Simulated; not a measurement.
# S7SeMn2Yb4, PBE: a self-consistent calculation at fixed positions

Program: an electronic-structure code (development build), plane waves with its own PAW datasets. The cell is a crystal's, with a point defect. It was generated, and needn't be a real material.

## Input

Lengths are in Å, energies in eV and positions fractional. Keys for the starting density, mixing and convergence are left out.

```yaml
crystal:
  lattice:
    - [0.116372, 5.565924, 5.43341]
    - [5.71842, 0.005001, 5.544781]
    - [5.728035, 5.68691, -0.004613]
  atoms:
    - { symbol: S, position: [0.357561, 0.385639, 0.372352] }
    - { symbol: S, position: [0.382351, 0.863553, 0.872387] }
    - { symbol: S, position: [0.393659, 0.372897, 0.865861] }
    - { symbol: S, position: [0.859062, 0.380043, 0.870748] }
    - { symbol: S, position: [0.866083, 0.388119, 0.367416] }
    - { symbol: S, position: [0.868271, 0.883414, 0.851435] }
    - { symbol: S, position: [0.379312, 0.842103, 0.376392] }
    - { symbol: Se, position: [0.883582, 0.890985, 0.34768] }
    - { symbol: Mn, position: [0.991429, 0.019738, 0.989481] }
    - { symbol: Mn, position: [0.248265, 0.238309, 0.26629] }
    - { symbol: Yb, position: [0.63183, 0.605043, 0.643549] }
    - { symbol: Yb, position: [0.122854, 0.610748, 0.637753] }
    - { symbol: Yb, position: [0.643783, 0.6473, 0.10745] }
    - { symbol: Yb, position: [0.633144, 0.127807, 0.63493] }
kpoints:
  mp_grid: { grid: [3, 3, 3], shift: [0.0, 0.5, 0.0] }
magnetization:
  spin_polarized: false
scf:
  occupations: { method: fermi_dirac }
  lower_state_search: "off"
hamiltonian:
  pseudopotentials: { kind: paw }
  xc: pbe
basis:
  ecutwfc: 420
```

## Result

- Free energy: -74775.1169 eV per cell, -5341.0798 eV per atom (its zero depends on the PAW datasets)
- Energy extrapolated to zero smearing: -74774.5980 eV per cell
- Valence electrons: 184
- k-points at the start of the run: 14
- Spin: not polarised

Electrons near each atom are the smooth valence density's integral over a sphere (radii in Å: S 1.32, Se 1.40, Mn 1.40, Yb 1.40). The spheres may overlap, only waves up to 11 Å⁻¹ are summed, and the values aren't ionic charges.

| Atom | Electrons |
|---|---|
| S 1 | 5.25 |
| S 2 | 5.30 |
| S 3 | 5.36 |
| S 4 | 5.41 |
| S 5 | 5.35 |
| S 6 | 5.44 |
| S 7 | 5.33 |
| Se 8 | 15.05 |
| Mn 9 | 14.18 |
| Mn 10 | 14.00 |
| Yb 11 | 22.07 |
| Yb 12 | 22.01 |
| Yb 13 | 22.05 |
| Yb 14 | 22.04 |

Long-wave Fourier components of the smooth valence density, as its integral over the cell times exp(-iG·r), in electrons:

| h k l | d, Å | Re | Im |
|---|---|---|---|
| 0 0 1 | 6.507 | -18.2 | 15.8 |
| 1 1 1 | 6.499 | -13.1 | -20.2 |
| 0 1 0 | 6.496 | -10.9 | 20.6 |
| 1 0 0 | 6.323 | -6.95 | 28.0 |
| 0 1 1 | 5.663 | 4.51 | -9.71 |
| 1 0 1 | 5.622 | -4.43 | -6.29 |
| 1 1 0 | 5.490 | -0.57 | 7.80 |
| 1 1 2 | 4.036 | 14.8 | -4.21 |
| 1 2 1 | 3.981 | 31.8 | -6.07 |
| 0 1 -1 | 3.970 | 14.5 | 13.0 |
| 1 -1 0 | 3.945 | 31.9 | 2.15 |
| 1 0 -1 | 3.904 | 15.3 | 9.18 |
| 2 1 1 | 3.887 | 31.2 | -8.50 |
| 1 2 2 | 3.436 | 23.5 | -48.2 |

This state isn't known to be the ground state.
